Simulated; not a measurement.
# Ga2I6, PBE: a self-consistent calculation at fixed positions

Program: an electronic-structure code (development build), plane waves with its own PAW datasets. The cell is a known structure type with other elements put in, at an estimated volume. It was generated, and needn't be a real material.

## Input

Lengths are in Å, energies in eV and positions fractional. Keys for the starting density, mixing and convergence are left out.

```yaml
crystal:
  lattice:
    - [7.297604, 0.0, 0.0]
    - [-3.648802, 6.319912, 0.0]
    - [-3.648802, 2.106637, 6.304594]
  atoms:
    - { symbol: Ga, position: [0.0, 0.0, 0.0] }
    - { symbol: Ga, position: [0.5, 0.5, 0.5] }
    - { symbol: I, position: [0.1424, 0.6425, 0.2499] }
    - { symbol: I, position: [0.3575, 0.25, 0.2499] }
    - { symbol: I, position: [0.75, 0.8576, 0.2499] }
    - { symbol: I, position: [0.8576, 0.3575, 0.7501] }
    - { symbol: I, position: [0.6425, 0.75, 0.7501] }
    - { symbol: I, position: [0.25, 0.1424, 0.7501] }
kpoints:
  mp_grid: { grid: [3, 3, 3], shift: [0.0, 0.0, 0.5] }
magnetization:
  spin_polarized: false
scf:
  occupations: { method: fermi_dirac, width: 0.0552 }
  lower_state_search: "off"
hamiltonian:
  pseudopotentials: { kind: paw }
  xc: pbe
basis:
  ecutwfc: 420
```

## Result

- Free energy: -52645.1510 eV per cell, -6580.6439 eV per atom (its zero depends on the PAW datasets)
- Energy extrapolated to zero smearing: -52645.1508 eV per cell
- Valence electrons: 128
- k-points at the start of the run: 6
- Spin: not polarised

Electrons near each atom are the smooth valence density's integral over a sphere (radii in Å: Ga 1.40, I 1.40). The spheres may overlap, only waves up to 11 Å⁻¹ are summed, and the values aren't ionic charges.

| Atom | Electrons |
|---|---|
| Ga 1 | 11.91 |
| Ga 2 | 11.91 |
| I 3 | 15.09 |
| I 4 | 15.09 |
| I 5 | 15.09 |
| I 6 | 15.09 |
| I 7 | 15.09 |
| I 8 | 15.09 |

Long-wave Fourier components of the smooth valence density, as its integral over the cell times exp(-iG·r), in electrons:

| h k l | d, Å | Re | Im |
|---|---|---|---|
| 0 0 1 | 6.305 | 0.06 | 0.00 |
| 1 0 -1 | 5.255 | 37.8 | 0.00 |
| 1 -1 0 | 5.255 | 37.8 | 0.00 |
| 0 1 1 | 5.255 | 37.8 | 0.00 |
| 0 1 -1 | 3.786 | 6.39 | 0.00 |
| 1 0 1 | 3.786 | 6.39 | 0.00 |
| 1 -1 -2 | 3.786 | 6.39 | 0.00 |
| 1 1 0 | 3.649 | -11.7 | 0.00 |
| 1 -2 -1 | 3.649 | -11.7 | 0.00 |
| 2 -1 -1 | 3.649 | -11.7 | 0.00 |
| 1 1 1 | 3.158 | 46.9 | 0.00 |
| 1 1 -1 | 3.158 | -47.0 | 0.00 |
| 1 -2 0 | 3.158 | 46.9 | 0.00 |
| 1 -2 -2 | 3.158 | -47.0 | 0.00 |

This state isn't known to be the ground state.
